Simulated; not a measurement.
# Sr2CuO2Cl2, r2SCAN with spin-orbit coupling: a self-consistent calculation at fixed positions

Program: an electronic-structure code (development build), plane waves with its own PAW datasets. The cell is a known structure type with other elements put in, then strained and with its atoms displaced. It was generated, and needn't be a real material.

## Input

Lengths are in Å, energies in eV and positions fractional. Keys for the starting density, mixing and convergence are left out.

```yaml
crystal:
  lattice:
    - [0.016874, 3.820653, 0.00559]
    - [3.794679, 0.016874, 0.019724]
    - [1.863433, 1.906763, -8.176296]
  atoms:
    - { symbol: Sr, position: [0.416877, 0.35009, 0.241046] }
    - { symbol: Sr, position: [0.618706, 0.593587, 0.795584] }
    - { symbol: Cu, position: [0.987372, 0.038317, 0.999396], spin: 1, spin_axis: [0.21668, 0.22172, -0.95073] }
    - { symbol: O, position: [0.491136, 0.969018, 0.999075] }
    - { symbol: O, position: [0.016863, 0.496064, 0.003427] }
    - { symbol: Cl, position: [0.146647, 0.113395, 0.692631] }
    - { symbol: Cl, position: [0.825043, 0.850519, 0.289358] }
kpoints:
  mp_grid: { grid: [5, 5, 3], shift: [0.0, 0.0, 0.5] }
magnetization:
  noncollinear: true
  spin_orbit: true
scf:
  occupations: { method: fermi_dirac }
hamiltonian:
  pseudopotentials: { kind: paw_fr }
  xc: r2scan
basis:
  ecutwfc: 500
```

## Result

- Free energy: -17042.9431 eV per cell, -2434.7062 eV per atom (its zero depends on the PAW datasets)
- Energy extrapolated to zero smearing: -17042.9299 eV per cell
- Valence electrons: 65
- k-points at the start of the run: 75
- Spin: spinor wavefunctions, with every site's spin moment under 0.01 μB

Electrons near each atom are the smooth valence density's integral over a sphere (radii in Å: Sr 1.40, Cu 1.40, O 0.95, Cl 1.28). The spheres may overlap, only waves up to 11 Å⁻¹ are summed, and the values aren't ionic charges.

| Atom | Electrons |
|---|---|
| Sr 1 | 8.19 |
| Sr 2 | 8.20 |
| Cu 3 | 19.73 |
| O 4 | 5.72 |
| O 5 | 5.78 |
| Cl 6 | 6.38 |
| Cl 7 | 6.47 |

Long-wave Fourier components of the smooth valence density, as the integral over the cell of the density times exp(-iG·r), in electrons:

| h k l | d, Å | Re | Im |
|---|---|---|---|
| 0 0 1 | 8.189 | 29.2 | -0.54 |
| 0 0 2 | 4.094 | 7.30 | 1.74 |
| 1 0 0 | 3.723 | 11.1 | 1.93 |
| 1 0 1 | 3.718 | 13.3 | 3.10 |
| 0 1 0 | 3.705 | 13.0 | -3.66 |
| 0 1 1 | 3.688 | 10.2 | -2.52 |
| 1 0 -1 | 3.134 | 11.7 | 0.24 |
| 0 1 -1 | 3.131 | 12.6 | -1.73 |
| 1 0 2 | 3.126 | 13.0 | -2.99 |
| 0 1 2 | 3.101 | 11.4 | -4.23 |
| 0 0 3 | 2.729 | 23.3 | 2.16 |
| 1 1 1 | 2.704 | 19.3 | -1.65 |
| 1 -1 0 | 2.680 | 18.2 | 3.11 |
| 1 1 0 | 2.575 | 5.14 | -3.05 |

This state isn't known to be the ground state.
